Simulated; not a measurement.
# P2Eu2Ca2, PBE: a self-consistent calculation at fixed positions

Program: an electronic-structure code (development build), plane waves with its own PAW datasets. The cell is a known structure type with other elements put in, at an estimated volume. It was generated, and needn't be a real material.

## Input

Lengths are in Å, energies in eV and positions fractional. Keys for the starting density, mixing and convergence are left out.

```yaml
crystal:
  lattice:
    - [4.49155595, 0.0, 0.0]
    - [-2.24577798, 3.88980365, 0.0]
    - [0.0, 0.0, 8.59987595]
  atoms:
    - { symbol: P, position: [0.3333, 0.6667, 0.25] }
    - { symbol: P, position: [0.6666, 0.3333, 0.75] }
    - { symbol: Eu, position: [0.0, 0.0, 0.0] }
    - { symbol: Eu, position: [0.0, 0.0, 0.5] }
    - { symbol: Ca, position: [0.3333, 0.6667, 0.75] }
    - { symbol: Ca, position: [0.6666, 0.3333, 0.25] }
kpoints:
  mp_grid: { grid: [5, 5, 2], shift: [0.0, 0.0, 0.0] }
magnetization:
  spin_polarized: false
scf:
  occupations: { method: fermi_dirac }
hamiltonian:
  pseudopotentials: { kind: paw }
  xc: pbe
basis:
  ecutwfc: 420
```

## Result

- Free energy: -22667.7794 eV per cell, -3777.9632 eV per atom (its zero depends on the PAW datasets)
- Energy extrapolated to zero smearing: -22666.9014 eV per cell
- Valence electrons: 64
- k-points at the start of the run: 18
- Spin: not polarised

Electrons near each atom are the smooth valence density's integral over a sphere (radii in Å: P 1.39, Eu 1.40, Ca 1.40). The spheres may overlap, only waves up to 11 Å⁻¹ are summed, and the values aren't ionic charges.

| Atom | Electrons |
|---|---|
| P 1 | 4.53 |
| P 2 | 4.53 |
| Eu 3 | 14.78 |
| Eu 4 | 14.78 |
| Ca 5 | 8.79 |
| Ca 6 | 8.79 |

Long-wave Fourier components of the smooth valence density, as its integral over the cell times exp(-iG·r), in electrons:

| h k l | d, Å | Re | Im |
|---|---|---|---|
| 0 0 2 | 4.300 | 3.96 | 0.00 |
| 0 1 0 | 3.890 | 13.8 | 0.00 |
| 1 0 0 | 3.890 | 13.8 | 0.00 |
| 1 -1 0 | 3.890 | 13.8 | 0.00 |
| 0 1 1 | 3.544 | -6.71 | 0.00 |
| 0 1 -1 | 3.544 | 6.71 | 0.00 |
| 1 0 1 | 3.544 | 6.71 | 0.00 |
| 1 0 -1 | 3.544 | -6.71 | 0.00 |
| 1 -1 1 | 3.544 | -6.71 | 0.00 |
| 1 -1 -1 | 3.544 | 6.71 | 0.00 |
| 0 1 2 | 2.885 | 25.7 | 0.00 |
| 0 1 -2 | 2.885 | 25.7 | 0.00 |
| 1 0 2 | 2.885 | 25.7 | 0.00 |
| 1 0 -2 | 2.885 | 25.7 | 0.00 |

This state isn't known to be the ground state.
